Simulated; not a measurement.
# S4As4Ni4, a composed functional: a self-consistent calculation at fixed positions

Program: an electronic-structure code (development build), plane waves with its own PAW datasets. The cell is strained, with displaced atoms. It was generated, and needn't be a real material.

## Input

Lengths are in Å, energies in eV and positions fractional. Keys for the starting density, mixing and convergence are left out.

```yaml
crystal:
  lattice:
    - [5.567813, -0.005809, -0.002985]
    - [-0.005809, 5.640173, 0.011533]
    - [-0.002985, 0.011533, 5.580434]
  atoms:
    - { symbol: S, position: [0.63076, 0.640342, 0.645459] }
    - { symbol: S, position: [0.862577, 0.36072, 0.144042] }
    - { symbol: S, position: [0.132774, 0.866748, 0.3339] }
    - { symbol: S, position: [0.360163, 0.138292, 0.848872] }
    - { symbol: As, position: [0.414249, 0.416771, 0.440314] }
    - { symbol: As, position: [0.089724, 0.578365, 0.892072] }
    - { symbol: As, position: [0.904257, 0.094067, 0.586654] }
    - { symbol: As, position: [0.601252, 0.9063, 0.078042] }
    - { symbol: Ni, position: [0.987141, 0.004431, 0.011602] }
    - { symbol: Ni, position: [0.492416, 0.028808, 0.484078] }
    - { symbol: Ni, position: [0.472919, 0.530063, 0.994733] }
    - { symbol: Ni, position: [0.97836, 0.489307, 0.508553] }
kpoints:
  mp_grid: { grid: [3, 3, 3], shift: [0.0, 0.0, 0.0] }
magnetization:
  spin_polarized: false
scf:
  occupations: { method: fermi_dirac, width: 0.0181 }
  lower_state_search: "off"
hamiltonian:
  pseudopotentials: { kind: paw }
  xc: { exchange: pbe, correlation: lda }
basis:
  ecutwfc: 420
```

## Result

- Free energy: -46726.6192 eV per cell, -3893.8849 eV per atom (its zero depends on the PAW datasets)
- Energy extrapolated to zero smearing: -46726.6130 eV per cell
- Valence electrons: 156
- k-points at the start of the run: 14
- Spin: not polarised

Electrons near each atom are the smooth valence density's integral over a sphere (radii in Å: S 1.32, As 1.40, Ni 1.38). The spheres may overlap, only waves up to 11 Å⁻¹ are summed, and the values aren't ionic charges.

| Atom | Electrons |
|---|---|
| S 1 | 5.76 |
| S 2 | 5.60 |
| S 3 | 5.61 |
| S 4 | 5.57 |
| As 5 | 14.42 |
| As 6 | 14.34 |
| As 7 | 14.21 |
| As 8 | 14.32 |
| Ni 9 | 18.22 |
| Ni 10 | 18.06 |
| Ni 11 | 18.07 |
| Ni 12 | 18.13 |

Long-wave Fourier components of the smooth valence density, as the integral over the cell of the density times exp(-iG·r), in electrons:

| h k l | d, Å | Re | Im |
|---|---|---|---|
| 0 1 0 | 5.640 | -0.88 | -1.89 |
| 0 0 1 | 5.580 | -1.16 | 2.36 |
| 1 0 0 | 5.568 | 0.15 | 1.36 |
| 0 1 1 | 3.975 | 2.94 | 14.3 |
| 1 -1 0 | 3.966 | -0.01 | 18.3 |
| 0 1 -1 | 3.959 | 1.62 | 27.0 |
| 1 1 0 | 3.958 | 0.54 | 13.2 |
| 1 0 -1 | 3.944 | -0.45 | -13.7 |
| 1 0 1 | 3.939 | 2.63 | 10.3 |
| 1 -1 -1 | 3.239 | 28.9 | 12.6 |
| 1 1 1 | 3.232 | 24.6 | 0.09 |
| 1 -1 1 | 3.227 | 26.0 | 9.73 |
| 1 1 -1 | 3.225 | 28.0 | 0.61 |
| 0 2 0 | 2.820 | 67.0 | -8.25 |

This state isn't known to be the ground state. Spin polarisation was switched off, and a magnetic state may lie much lower.
